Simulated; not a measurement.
# Sb3CuHf2, a composed functional: a self-consistent calculation at fixed positions

Program: an electronic-structure code (development build), plane waves with its own PAW datasets. The cell matches entry 1526691 of the Crystallography Open Database, at 0.999 times its volume per atom.

## Input

Lengths are in Å, energies in eV and positions fractional. Keys for the starting density, mixing and convergence are left out.

```yaml
crystal:
  lattice:
    - [3.91981136, 0.0, 0.0]
    - [0.0, 3.91981136, 0.0]
    - [0.0, 0.0, 8.59077996]
  atoms:
    - { symbol: Sb, position: [0.5, 0.5, 0.0] }
    - { symbol: Cu, position: [0.0, 0.0, 0.0], spin: 1.0 }
    - { symbol: Hf, position: [0.0, 0.5, 0.734] }
    - { symbol: Hf, position: [0.5, 0.0, 0.266] }
    - { symbol: Sb, position: [0.0, 0.5, 0.382] }
    - { symbol: Sb, position: [0.5, 0.0, 0.618] }
kpoints:
  mp_grid: { grid: [5, 5, 2], shift: [0, 0, 0] }
magnetization:
  spin_polarized: true
scf:
  occupations: { method: gaussian, width: 0.1321 }
hamiltonian:
  pseudopotentials: { kind: paw }
  xc: { preset: r2scan0, exx: 0.338 }
basis:
  ecutwfc: 500
```

## Result

- Free energy: -57582.4518 eV per cell, -9597.0753 eV per atom (its zero depends on the PAW datasets)
- Energy extrapolated to zero smearing: -57582.4501 eV per cell
- Valence electrons: 116
- k-points at the start of the run: 12
- Spin: collinear, with every site's spin moment under 0.01 μB

Electrons near each atom are the smooth valence density's integral over a sphere (radii in Å: Sb 1.40, Cu 1.40, Hf 1.40). The spheres may overlap, only waves up to 11 Å⁻¹ are summed, and the values aren't ionic charges.

| Atom | Electrons |
|---|---|
| Sb 1 | 13.25 |
| Cu 2 | 18.54 |
| Hf 3 | 23.83 |
| Hf 4 | 23.83 |
| Sb 5 | 13.30 |
| Sb 6 | 13.30 |

Long-wave Fourier components of the smooth valence density, as its integral over the cell times exp(-iG·r), in electrons:

| h k l | d, Å | Re | Im |
|---|---|---|---|
| 0 0 1 | 8.591 | 6.75 | 0.00 |
| 0 0 2 | 4.295 | -11.0 | 0.00 |
| 0 1 0 | 3.920 | 5.32 | 0.00 |
| 1 0 0 | 3.920 | 5.32 | 0.00 |
| 0 1 1 | 3.566 | 5.52 | -24.3 |
| 0 1 -1 | 3.566 | 5.52 | 24.3 |
| 1 0 1 | 3.566 | 5.52 | 24.3 |
| 1 0 -1 | 3.566 | 5.52 | -24.3 |
| 0 1 2 | 2.895 | 5.82 | -10.4 |
| 0 1 -2 | 2.895 | 5.82 | 10.4 |
| 1 0 2 | 2.895 | 5.82 | 10.4 |
| 1 0 -2 | 2.895 | 5.82 | -10.4 |
| 0 0 3 | 2.864 | 43.4 | 0.00 |
| 1 1 0 | 2.772 | -26.9 | 0.00 |

This state isn't known to be the ground state.
